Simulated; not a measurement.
# Si4O8, r2SCAN: a self-consistent calculation at fixed positions

Program: an electronic-structure code (development build), plane waves with its own PAW datasets. The cell matches entry 9009685 of the Crystallography Open Database, at 1.049 times its volume per atom.

## Input

Lengths are in Å, energies in eV and positions fractional. Keys for the starting density, mixing and convergence are left out.

```yaml
crystal:
  lattice:
    - [5.03612599, 0.0, 0.0]
    - [0.0, 5.03612599, 0.0]
    - [0.0, 0.0, 7.00028624]
  atoms:
    - { symbol: Si, position: [0.3047, 0.3047, 0.0] }
    - { symbol: Si, position: [0.1953, 0.8047, 0.25] }
    - { symbol: Si, position: [0.6953, 0.6953, 0.5] }
    - { symbol: Si, position: [0.8047, 0.1953, 0.75] }
    - { symbol: O, position: [0.2381, 0.1109, 0.1826] }
    - { symbol: O, position: [0.3891, 0.7381, 0.4326] }
    - { symbol: O, position: [0.7619, 0.8891, 0.6826] }
    - { symbol: O, position: [0.6109, 0.2619, 0.9326] }
    - { symbol: O, position: [0.7381, 0.3891, 0.5674] }
    - { symbol: O, position: [0.8891, 0.7619, 0.3174] }
    - { symbol: O, position: [0.2619, 0.6109, 0.0674] }
    - { symbol: O, position: [0.1109, 0.2381, 0.8174] }
kpoints:
  mp_grid: { grid: [4, 4, 3], shift: [0.0, 0.0, 0.5] }
magnetization:
  spin_polarized: false
scf:
  occupations: { method: fermi_dirac }
  lower_state_search: "off"
hamiltonian:
  pseudopotentials: { kind: paw }
  xc: r2scan
basis:
  ecutwfc: 500
```

## Result

- Free energy: -7120.1440 eV per cell, -593.3453 eV per atom (its zero depends on the PAW datasets)
- Energy extrapolated to zero smearing: -7120.1440 eV per cell
- Valence electrons: 64
- k-points at the start of the run: 12
- Spin: not polarised

Electrons near each atom are the smooth valence density's integral over a sphere (radii in Å: Si 1.40, O 0.95). The spheres may overlap, only waves up to 11 Å⁻¹ are summed, and the values aren't ionic charges.

| Atom | Electrons |
|---|---|
| Si 1 | 6.97 |
| Si 2 | 6.97 |
| Si 3 | 6.97 |
| Si 4 | 6.97 |
| O 5 | 5.99 |
| O 6 | 5.99 |
| O 7 | 5.99 |
| O 8 | 5.99 |
| O 9 | 5.99 |
| O 10 | 5.99 |
| O 11 | 5.99 |
| O 12 | 5.99 |

Long-wave Fourier components of the smooth valence density, as its integral over the cell times exp(-iG·r), in electrons:

| h k l | d, Å | Re | Im |
|---|---|---|---|
| 0 1 1 | 4.088 | 13.5 | -13.5 |
| 0 1 -1 | 4.088 | -13.5 | -13.5 |
| 1 0 1 | 4.088 | -13.5 | -13.5 |
| 1 0 -1 | 4.088 | 13.5 | -13.5 |
| 1 1 0 | 3.561 | 2.80 | 0.00 |
| 1 -1 0 | 3.561 | 2.80 | 0.00 |
| 1 1 1 | 3.174 | 0.00 | 7.19 |
| 1 1 -1 | 3.174 | 0.00 | 7.19 |
| 1 -1 1 | 3.174 | -7.19 | 0.00 |
| 1 -1 -1 | 3.174 | 7.19 | 0.00 |
| 0 1 2 | 2.874 | -11.0 | 0.00 |
| 0 1 -2 | 2.874 | -11.0 | 0.00 |
| 1 0 2 | 2.874 | -11.0 | 0.00 |
| 1 0 -2 | 2.874 | -11.0 | 0.00 |

This state isn't known to be the ground state.
